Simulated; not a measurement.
# Pr2Hg4, PBE: a self-consistent calculation at fixed positions

Program: an electronic-structure code (development build), plane waves with its own PAW datasets. The cell is a known structure type with other elements put in, at an estimated volume. It was generated, and needn't be a real material.

## Input

Lengths are in Å, energies in eV and positions fractional. Keys for the starting density, mixing and convergence are left out.

```yaml
crystal:
  lattice:
    - [2.5844085, 4.47633047, 0.0]
    - [7.7532255, -4.47633047, 0.0]
    - [0.0, 0.0, 3.34574759]
  atoms:
    - { symbol: Pr, position: [0.0, 0.0, 0.0], spin: 2.0 }
    - { symbol: Pr, position: [0.5, 0.5, 0.0], spin: -2.0 }
    - { symbol: Hg, position: [0.0, 0.3333, 0.5] }
    - { symbol: Hg, position: [0.5, 0.8333, 0.5] }
    - { symbol: Hg, position: [0.49995, 0.16665, 0.5] }
    - { symbol: Hg, position: [0.99995, 0.66665, 0.5] }
kpoints:
  mp_grid: { grid: [4, 2, 5], shift: [0.0, 0.0, 0.0] }
magnetization:
  spin_polarized: true
scf:
  occupations: { method: fermi_dirac, width: 0.0359 }
hamiltonian:
  pseudopotentials: { kind: paw }
  xc: pbe
basis:
  ecutwfc: 420
```

## Result

- Free energy: -69125.5796 eV per cell, -11520.9299 eV per atom (its zero depends on the PAW datasets)
- Energy extrapolated to zero smearing: -69125.5571 eV per cell
- Valence electrons: 106
- k-points at the start of the run: 18
- Spin: collinear
- Total spin moment of the cell: about 0.0 μB

Electrons near each atom are the smooth valence density's integral over a sphere (radii in Å: Pr 1.40, Hg 1.40). The spheres may overlap, only waves up to 11 Å⁻¹ are summed, and the values aren't ionic charges. The spin moments are the program's own, from other spheres that don't overlap.

| Atom | Electrons | Spin moment, μB |
|---|---|---|
| Pr 1 | 10.45 | 2.44 |
| Pr 2 | 10.45 | -2.44 |
| Hg 3 | 18.61 | 0.00 |
| Hg 4 | 18.61 | 0.00 |
| Hg 5 | 18.61 | 0.00 |
| Hg 6 | 18.61 | 0.00 |

Long-wave Fourier components of the smooth valence density, as its integral over the cell times exp(-iG·r), in electrons:

| h k l | d, Å | Re | Im |
|---|---|---|---|
| 1 -1 0 | 4.476 | -14.8 | 0.00 |
| 0 2 0 | 4.476 | -14.9 | -0.01 |
| 1 1 0 | 4.476 | -14.9 | -0.01 |
| 0 0 1 | 3.346 | -41.5 | 0.00 |
| 1 -1 1 | 2.680 | 31.9 | 0.00 |
| 1 -1 -1 | 2.680 | 31.9 | 0.00 |
| 0 2 1 | 2.680 | 31.9 | 0.01 |
| 0 2 -1 | 2.680 | 31.9 | 0.01 |
| 1 1 1 | 2.680 | 31.9 | 0.01 |
| 1 1 -1 | 2.680 | 31.9 | 0.01 |
| 1 -3 0 | 2.584 | 52.2 | -0.01 |
| 2 0 0 | 2.584 | 52.2 | 0.01 |
| 1 3 0 | 2.584 | 52.2 | 0.03 |
| 2 -2 0 | 2.238 | -11.4 | 0.00 |

This state isn't known to be the ground state. An open f shell has many self-consistent states, and a run often ends in a higher one.
